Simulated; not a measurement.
# Se2K3NaO8, r2SCAN: a self-consistent calculation at fixed positions

Program: an electronic-structure code (development build), plane waves with its own PAW datasets. The cell is disordered. It was generated, and needn't be a real material.

## Input

Lengths are in Å, energies in eV and positions fractional. Keys for the starting density, mixing and convergence are left out.

```yaml
crystal:
  lattice:
    - [6.383764, 0.394874, 0.83413]
    - [-0.463655, 6.598586, 0.578629]
    - [-0.08996, 0.74413, 6.018617]
  atoms:
    - { symbol: Se, position: [0.760024, 0.793148, 0.762995] }
    - { symbol: Se, position: [0.779614, 0.457213, 0.519644] }
    - { symbol: K, position: [0.640307, 0.343035, 0.039551] }
    - { symbol: K, position: [0.509236, 0.805523, 0.254488] }
    - { symbol: K, position: [0.209409, 0.632936, 0.803778] }
    - { symbol: Na, position: [0.121952, 0.168714, 0.172509] }
    - { symbol: O, position: [0.66174, 0.147164, 0.505819] }
    - { symbol: O, position: [0.099177, 0.790475, 0.187755] }
    - { symbol: O, position: [0.877199, 0.965858, 0.004158] }
    - { symbol: O, position: [0.215494, 0.505699, 0.262801] }
    - { symbol: O, position: [0.882103, 0.642278, 0.132094] }
    - { symbol: O, position: [0.114602, 0.357559, 0.546521] }
    - { symbol: O, position: [0.932559, 0.183696, 0.758231] }
    - { symbol: O, position: [0.406655, 0.006936, 0.605806] }
kpoints:
  mp_grid: { grid: [3, 3, 3], shift: [0.0, 0.5, 0.0] }
magnetization:
  spin_polarized: false
scf:
  occupations: { method: fermi_dirac }
  lower_state_search: "off"
hamiltonian:
  pseudopotentials: { kind: paw }
  xc: r2scan
basis:
  ecutwfc: 500
```

## Result

- Free energy: -21597.6082 eV per cell, -1542.6863 eV per atom (its zero depends on the PAW datasets)
- Energy extrapolated to zero smearing: -21597.4916 eV per cell
- Valence electrons: 116
- k-points at the start of the run: 14
- Spin: not polarised

Electrons near each atom are the smooth valence density's integral over a sphere (radii in Å: Se 1.40, K 1.40, Na 1.40, O 0.95). The spheres may overlap, only waves up to 11 Å⁻¹ are summed, and the values aren't ionic charges.

| Atom | Electrons |
|---|---|
| Se 1 | 14.66 |
| Se 2 | 14.65 |
| K 3 | 7.88 |
| K 4 | 7.89 |
| K 5 | 7.87 |
| Na 6 | 8.16 |
| O 7 | 5.33 |
| O 8 | 5.29 |
| O 9 | 5.36 |
| O 10 | 5.35 |
| O 11 | 5.35 |
| O 12 | 5.31 |
| O 13 | 5.35 |
| O 14 | 5.31 |

Long-wave Fourier components of the smooth valence density, as its integral over the cell times exp(-iG·r), in electrons:

| h k l | d, Å | Re | Im |
|---|---|---|---|
| 0 1 0 | 6.491 | -7.10 | 6.52 |
| 1 0 0 | 6.401 | 14.6 | 21.1 |
| 0 0 1 | 5.885 | -3.92 | 2.53 |
| 0 1 1 | 4.904 | 5.54 | 15.8 |
| 1 0 1 | 4.626 | -8.82 | -3.97 |
| 1 -1 0 | 4.611 | -3.21 | 1.89 |
| 1 1 0 | 4.506 | -8.70 | -4.47 |
| 1 0 -1 | 4.089 | 23.3 | -4.89 |
| 1 1 1 | 4.064 | 6.52 | 10.0 |
| 0 1 -1 | 3.964 | 12.2 | 7.01 |
| 1 -1 -1 | 3.742 | 22.5 | -0.19 |
| 1 -1 1 | 3.527 | 12.3 | 4.06 |
| 0 2 0 | 3.246 | -7.19 | 4.35 |
| 1 1 -1 | 3.233 | 15.0 | 18.5 |

This state isn't known to be the ground state.
